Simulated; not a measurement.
# MnC2Cl2, HSE06: a self-consistent calculation at fixed positions

Program: an electronic-structure code (development build), plane waves with its own PAW datasets. The cell is a known structure type with other elements put in, at an estimated volume. It was generated, and needn't be a real material.

## Input

Lengths are in Å, energies in eV and positions fractional. Keys for the starting density, mixing and convergence are left out.

```yaml
crystal:
  lattice:
    - [3.91531038, 3.96833619, 0.0]
    - [3.91531038, -3.96833619, 0.0]
    - [0.0, 0.0, -3.79110637]
  atoms:
    - { symbol: Mn, position: [0.0, 0.0, 0.0], spin: 4.5 }
    - { symbol: C, position: [0.25, 0.75, 0.0] }
    - { symbol: C, position: [0.75, 0.25, 0.0] }
    - { symbol: Cl, position: [0.226, 0.226, 0.5] }
    - { symbol: Cl, position: [0.774, 0.774, 0.5] }
kpoints:
  mp_grid: { grid: [3, 3, 5], shift: [0, 0, 0] }
magnetization:
  spin_polarized: true
scf:
  occupations: { method: fermi_dirac }
hamiltonian:
  pseudopotentials: { kind: paw }
  xc: hse06
basis:
  ecutwfc: 420
```

## Result

- Free energy: -6550.4414 eV per cell, -1310.0883 eV per atom (its zero depends on the PAW datasets)
- Energy extrapolated to zero smearing: -6550.4407 eV per cell
- Valence electrons: 37
- k-points at the start of the run: 12
- Spin: collinear
- Total spin moment of the cell: about 1.0 μB

Electrons near each atom are the smooth valence density's integral over a sphere (radii in Å: Mn 1.40, C 1.06, Cl 1.28). The spheres may overlap, only waves up to 11 Å⁻¹ are summed, and the values aren't ionic charges. The spin moments are the program's own, from other spheres that don't overlap.

| Atom | Electrons | Spin moment, μB |
|---|---|---|
| Mn 1 | 14.35 | 3.53 |
| C 2 | 3.06 | -1.00 |
| C 3 | 3.06 | -0.99 |
| Cl 4 | 6.16 | 0.01 |
| Cl 5 | 6.16 | 0.01 |

Long-wave Fourier components of the smooth valence density, as its integral over the cell times exp(-iG·r), in electrons:

| h k l | d, Å | Re | Im |
|---|---|---|---|
| 0 1 0 | 5.574 | 14.8 | 0.05 |
| 1 0 0 | 5.574 | 14.8 | -0.05 |
| 1 -1 0 | 3.968 | 15.8 | 0.01 |
| 1 1 0 | 3.915 | 8.21 | 0.00 |
| 0 0 1 | 3.791 | 7.68 | 0.00 |
| 0 1 1 | 3.135 | 9.41 | -0.17 |
| 0 1 -1 | 3.135 | 9.41 | -0.17 |
| 1 0 1 | 3.135 | 9.41 | 0.17 |
| 1 0 -1 | 3.135 | 9.41 | 0.17 |
| 0 2 0 | 2.787 | 0.12 | 0.01 |
| 2 0 0 | 2.787 | 0.12 | -0.01 |
| 1 -1 1 | 2.741 | -0.08 | 0.00 |
| 1 -1 -1 | 2.741 | -0.08 | 0.00 |
| 1 1 1 | 2.724 | 19.4 | 0.00 |

This state isn't known to be the ground state.
